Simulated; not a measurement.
# Ti4Fe8, a composed functional: a self-consistent calculation at fixed positions

Program: an electronic-structure code (development build), plane waves with its own PAW datasets. The cell is strained, with displaced atoms. It was generated, and needn't be a real material.

## Input

Lengths are in Å, energies in eV and positions fractional. Keys for the starting density, mixing and convergence are left out.

```yaml
crystal:
  lattice:
    - [2.416112, 4.023262, 0.003419]
    - [-2.413799, 4.021927, 0.031286]
    - [-0.045419, 0.032658, 7.75634]
  atoms:
    - { symbol: Ti, position: [0.331707, 0.339328, 0.068917] }
    - { symbol: Ti, position: [0.672888, 0.658999, 0.566353] }
    - { symbol: Ti, position: [0.329901, 0.339928, 0.434279] }
    - { symbol: Ti, position: [0.659911, 0.661517, 0.928916] }
    - { symbol: Fe, position: [0.824246, 0.840865, 0.248869] }
    - { symbol: Fe, position: [0.178466, 0.644557, 0.742068] }
    - { symbol: Fe, position: [0.347542, 0.837914, 0.246696] }
    - { symbol: Fe, position: [0.1734, 0.165476, 0.74681] }
    - { symbol: Fe, position: [0.836748, 0.328291, 0.253518] }
    - { symbol: Fe, position: [0.654467, 0.180064, 0.7543] }
    - { symbol: Fe, position: [0.006001, 0.999493, 0.000725] }
    - { symbol: Fe, position: [0.007965, 0.992802, 0.500085] }
kpoints:
  mp_grid: { grid: [4, 4, 3], shift: [0.0, 0.0, 0.5] }
magnetization:
  spin_polarized: false
scf:
  occupations: { method: fermi_dirac }
  lower_state_search: "off"
hamiltonian:
  pseudopotentials: { kind: paw }
  xc: { exchange: pbe, correlation: lda }
basis:
  ecutwfc: 420
```

## Result

- Free energy: -46158.6877 eV per cell, -3846.5573 eV per atom (its zero depends on the PAW datasets)
- Energy extrapolated to zero smearing: -46158.3664 eV per cell
- Valence electrons: 176
- k-points at the start of the run: 26
- Spin: not polarised

Electrons near each atom are the smooth valence density's integral over a sphere (radii in Å: Ti 1.40, Fe 1.40). The spheres may overlap, only waves up to 11 Å⁻¹ are summed, and the values aren't ionic charges.

| Atom | Electrons |
|---|---|
| Ti 1 | 11.01 |
| Ti 2 | 11.03 |
| Ti 3 | 11.03 |
| Ti 4 | 11.00 |
| Fe 5 | 16.31 |
| Fe 6 | 16.30 |
| Fe 7 | 16.28 |
| Fe 8 | 16.32 |
| Fe 9 | 16.26 |
| Fe 10 | 16.27 |
| Fe 11 | 16.20 |
| Fe 12 | 16.24 |

Long-wave Fourier components of the smooth valence density, as its integral over the cell times exp(-iG·r), in electrons:

| h k l | d, Å | Re | Im |
|---|---|---|---|
| 0 0 1 | 7.756 | -0.79 | 0.09 |
| 1 0 0 | 4.142 | 18.4 | -1.77 |
| 0 1 0 | 4.140 | 19.4 | -1.60 |
| 1 1 0 | 4.022 | 20.3 | -0.78 |
| 0 0 2 | 3.878 | -29.0 | -1.29 |
| 0 1 1 | 3.674 | 11.9 | -4.20 |
| 1 0 -1 | 3.662 | -13.2 | 1.57 |
| 1 0 1 | 3.645 | 10.5 | -0.45 |
| 0 1 -1 | 3.630 | -9.94 | 3.06 |
| 1 1 1 | 3.583 | -10.3 | -0.21 |
| 1 1 -1 | 3.558 | 11.3 | -0.84 |
| 0 1 2 | 2.851 | 3.92 | 2.33 |
| 1 0 -2 | 2.839 | 7.92 | 0.15 |
| 1 0 2 | 2.823 | 2.50 | -1.98 |

This state isn't known to be the ground state.
